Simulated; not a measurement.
# HoAu2Si2, PBE: a self-consistent calculation at fixed positions

Program: an electronic-structure code (development build), plane waves with its own PAW datasets. The cell is a known structure type with other elements put in, then strained and with its atoms displaced. It was generated, and needn't be a real material.

## Input

Lengths are in Å, energies in eV and positions fractional. Keys for the starting density, mixing and convergence are left out.

```yaml
crystal:
  lattice:
    - [-0.004366, 4.293396, -0.01172]
    - [4.293415, -0.004366, -0.001637]
    - [2.146498, 2.158646, -5.137016]
  atoms:
    - { symbol: Ho, position: [0.004041, 0.980582, 0.01524] }
    - { symbol: Au, position: [0.787473, 0.268455, 0.479686] }
    - { symbol: Au, position: [0.257802, 0.747023, 0.514515] }
    - { symbol: Si, position: [0.357443, 0.37566, 0.249865] }
    - { symbol: Si, position: [0.642225, 0.629951, 0.734343] }
kpoints:
  mp_grid: { grid: [5, 5, 4], shift: [0.5, 0.5, 0.0] }
magnetization:
  spin_polarized: false
scf:
  occupations: { method: fermi_dirac }
  lower_state_search: "off"
hamiltonian:
  pseudopotentials: { kind: paw }
  xc: pbe
basis:
  ecutwfc: 420
```

## Result

- Free energy: -38889.4867 eV per cell, -7777.8973 eV per atom (its zero depends on the PAW datasets)
- Energy extrapolated to zero smearing: -38889.1327 eV per cell
- Valence electrons: 67
- k-points at the start of the run: 51
- Spin: not polarised

Electrons near each atom are the smooth valence density's integral over a sphere (radii in Å: Ho 1.40, Au 1.40, Si 1.40). The spheres may overlap, only waves up to 11 Å⁻¹ are summed, and the values aren't ionic charges.

| Atom | Electrons |
|---|---|
| Ho 1 | 18.90 |
| Au 2 | 18.17 |
| Au 3 | 18.13 |
| Si 4 | 3.64 |
| Si 5 | 3.61 |

Long-wave Fourier components of the smooth valence density, as its integral over the cell times exp(-iG·r), in electrons:

| h k l | d, Å | Re | Im |
|---|---|---|---|
| 0 0 1 | 5.130 | -14.3 | -2.28 |
| 1 0 1 | 3.968 | 13.4 | -2.13 |
| 0 1 1 | 3.962 | 12.1 | 0.37 |
| 0 1 0 | 3.960 | 11.2 | 2.09 |
| 1 0 0 | 3.953 | 16.1 | -0.79 |
| 1 -1 0 | 3.039 | -7.86 | 0.26 |
| 1 1 1 | 3.033 | -7.43 | 4.19 |
| 1 0 2 | 2.682 | 10.6 | -2.33 |
| 0 1 2 | 2.676 | 16.7 | -0.83 |
| 0 1 -1 | 2.674 | 16.9 | 2.39 |
| 1 0 -1 | 2.668 | 9.38 | 1.51 |
| 1 -1 1 | 2.619 | 32.3 | -4.50 |
| 1 1 2 | 2.616 | 32.4 | -4.33 |
| 1 -1 -1 | 2.611 | 32.1 | -2.90 |

This state isn't known to be the ground state.
